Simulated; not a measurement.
# LuFe2O6Nd4Au2P4, PBE: a self-consistent calculation at fixed positions

Program: an electronic-structure code (development build), plane waves with its own PAW datasets. The cell is a stack of two films. It was generated, and needn't be a real material.

## Input

Lengths are in Å, energies in eV and positions fractional. Keys for the starting density, mixing and convergence are left out.

```yaml
crystal:
  lattice:
    - [3.918125, 0.070801, -0.024299]
    - [1.810858, -8.263435, 0.078839]
    - [-0.07075, -0.126562, 11.253428]
  atoms:
    - { symbol: Lu, position: [0.967611, 0.906182, 0.11695] }
    - { symbol: Fe, position: [0.321573, 0.243538, 0.173763] }
    - { symbol: Fe, position: [0.721887, 0.513847, 0.077129] }
    - { symbol: O, position: [0.202139, 0.496474, 0.145417] }
    - { symbol: O, position: [0.762783, 0.289499, 0.098047] }
    - { symbol: O, position: [0.43499, 0.00995, 0.207929] }
    - { symbol: O, position: [0.606946, 0.764044, 0.035407] }
    - { symbol: Nd, position: [0.70002, 0.551374, 0.849223] }
    - { symbol: Nd, position: [0.454829, 0.166533, 0.891463] }
    - { symbol: Nd, position: [0.913623, 0.182788, 0.619919] }
    - { symbol: Nd, position: [0.714162, 0.659538, 0.463587] }
    - { symbol: Au, position: [0.169914, 0.783072, 0.654956] }
    - { symbol: Au, position: [0.486945, 0.075807, 0.412044] }
    - { symbol: P, position: [0.041483, 0.925186, 0.374637] }
    - { symbol: P, position: [0.514858, 0.909509, 0.685376] }
    - { symbol: P, position: [0.276907, 0.43509, 0.61742] }
    - { symbol: P, position: [0.365673, 0.39545, 0.423142] }
    - { symbol: O, position: [0.949356, 0.233827, 0.807719] }
    - { symbol: O, position: [0.307918, 0.483048, 0.937164] }
kpoints:
  mp_grid: { grid: [5, 2, 2], shift: [0.5, 0.5, 0.0] }
magnetization:
  spin_polarized: false
scf:
  occupations: { method: fermi_dirac }
  lower_state_search: "off"
hamiltonian:
  pseudopotentials: { kind: paw }
  xc: pbe
basis:
  ecutwfc: 420
```

## Result

- Free energy: -85742.7173 eV per cell, -4512.7746 eV per atom (its zero depends on the PAW datasets)
- Energy extrapolated to zero smearing: -85741.4486 eV per cell
- Valence electrons: 207
- k-points at the start of the run: 10
- Spin: not polarised

Electrons near each atom are the smooth valence density's integral over a sphere (radii in Å: Lu 1.40, Fe 1.40, O 0.95, Nd 1.40, Au 1.40, P 1.39). The spheres may overlap, only waves up to 11 Å⁻¹ are summed, and the values aren't ionic charges.

| Atom | Electrons |
|---|---|
| Lu 1 | 22.73 |
| Fe 2 | 15.51 |
| Fe 3 | 15.84 |
| O 4 | 5.49 |
| O 5 | 5.55 |
| O 6 | 5.59 |
| O 7 | 5.56 |
| Nd 8 | 11.76 |
| Nd 9 | 11.60 |
| Nd 10 | 11.63 |
| Nd 11 | 11.50 |
| Au 12 | 18.35 |
| Au 13 | 18.00 |
| P 14 | 4.64 |
| P 15 | 5.68 |
| P 16 | 4.58 |
| P 17 | 4.46 |
| O 18 | 5.73 |
| O 19 | 5.65 |

Long-wave Fourier components of the smooth valence density, as its integral over the cell times exp(-iG·r), in electrons:

| h k l | d, Å | Re | Im |
|---|---|---|---|
| 0 0 1 | 11.251 | 18.9 | -12.2 |
| 0 1 0 | 8.293 | 11.2 | -6.04 |
| 0 1 1 | 6.747 | -25.8 | -21.3 |
| 0 1 -1 | 6.607 | -12.2 | 7.41 |
| 0 0 2 | 5.625 | 13.0 | -38.8 |
| 0 1 2 | 4.704 | 2.43 | 4.00 |
| 0 1 -2 | 4.609 | -28.5 | 15.4 |
| 0 2 0 | 4.147 | 1.94 | -5.80 |
| 0 2 1 | 3.919 | 26.3 | -3.89 |
| 0 2 -1 | 3.864 | 2.63 | 39.6 |
| 1 0 0 | 3.842 | -7.55 | 3.00 |
| 1 1 0 | 3.781 | -3.66 | 4.69 |
| 0 0 3 | 3.750 | -23.2 | -33.3 |
| 1 0 -1 | 3.655 | 3.64 | 3.97 |

This state isn't known to be the ground state.
